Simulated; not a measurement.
# BiS2Sb2, PBEsol: a self-consistent calculation at fixed positions

Program: an electronic-structure code (development build), plane waves with its own PAW datasets. The cell is a known structure type with other elements put in, then strained and with its atoms displaced. It was generated, and needn't be a real material.

## Input

Lengths are in Å, energies in eV and positions fractional. Keys for the starting density, mixing and convergence are left out.

```yaml
crystal:
  lattice:
    - [-2.043395, 3.473904, 4.580621]
    - [4.14141, 0.083036, -0.037984]
    - [2.176316, 3.599675, -4.613806]
  atoms:
    - { symbol: Bi, position: [0.033719, 0.9807, 0.949167] }
    - { symbol: S, position: [0.684014, 0.150925, 0.251586] }
    - { symbol: S, position: [0.233515, 0.745787, 0.667123] }
    - { symbol: Sb, position: [0.68861, 0.475585, 0.699482] }
    - { symbol: Sb, position: [0.354811, 0.538119, 0.308156] }
kpoints:
  mp_grid: { grid: [3, 5, 3], shift: [0.0, 0.0, 0.5] }
magnetization:
  spin_polarized: false
scf:
  occupations: { method: fermi_dirac, width: 0.0265 }
  lower_state_search: "off"
hamiltonian:
  pseudopotentials: { kind: paw }
  xc: pbesol
basis:
  ecutwfc: 420
```

## Result

- Free energy: -26826.3813 eV per cell, -5365.2763 eV per atom (its zero depends on the PAW datasets)
- Energy extrapolated to zero smearing: -26826.3784 eV per cell
- Valence electrons: 57
- k-points at the start of the run: 23
- Spin: not polarised

Electrons near each atom are the smooth valence density's integral over a sphere (radii in Å: Bi 1.40, S 1.32, Sb 1.40). The spheres may overlap, only waves up to 11 Å⁻¹ are summed, and the values aren't ionic charges.

| Atom | Electrons |
|---|---|
| Bi 1 | 12.76 |
| S 2 | 5.07 |
| S 3 | 5.05 |
| Sb 4 | 13.04 |
| Sb 5 | 13.04 |

Long-wave Fourier components of the smooth valence density, as its integral over the cell times exp(-iG·r), in electrons:

| h k l | d, Å | Re | Im |
|---|---|---|---|
| 0 0 1 | 5.619 | 0.70 | 3.40 |
| 1 0 0 | 5.572 | -1.93 | -1.19 |
| 1 0 -1 | 4.577 | 24.2 | -8.11 |
| 1 -1 -1 | 3.796 | -12.2 | -4.68 |
| 0 1 0 | 3.747 | -8.69 | 2.67 |
| 0 1 1 | 3.633 | 13.1 | -0.45 |
| 1 0 1 | 3.535 | 1.99 | 6.27 |
| 1 -1 0 | 3.513 | 8.45 | -3.12 |
| 1 -1 -2 | 2.874 | 13.9 | -8.89 |
| 1 1 0 | 2.819 | 21.6 | -0.27 |
| 1 0 -2 | 2.811 | 4.99 | -6.05 |
| 0 0 2 | 2.810 | -10.4 | 3.12 |
| 2 -1 -1 | 2.801 | 16.9 | -7.45 |
| 2 0 -1 | 2.793 | -2.69 | -1.57 |

This state isn't known to be the ground state.
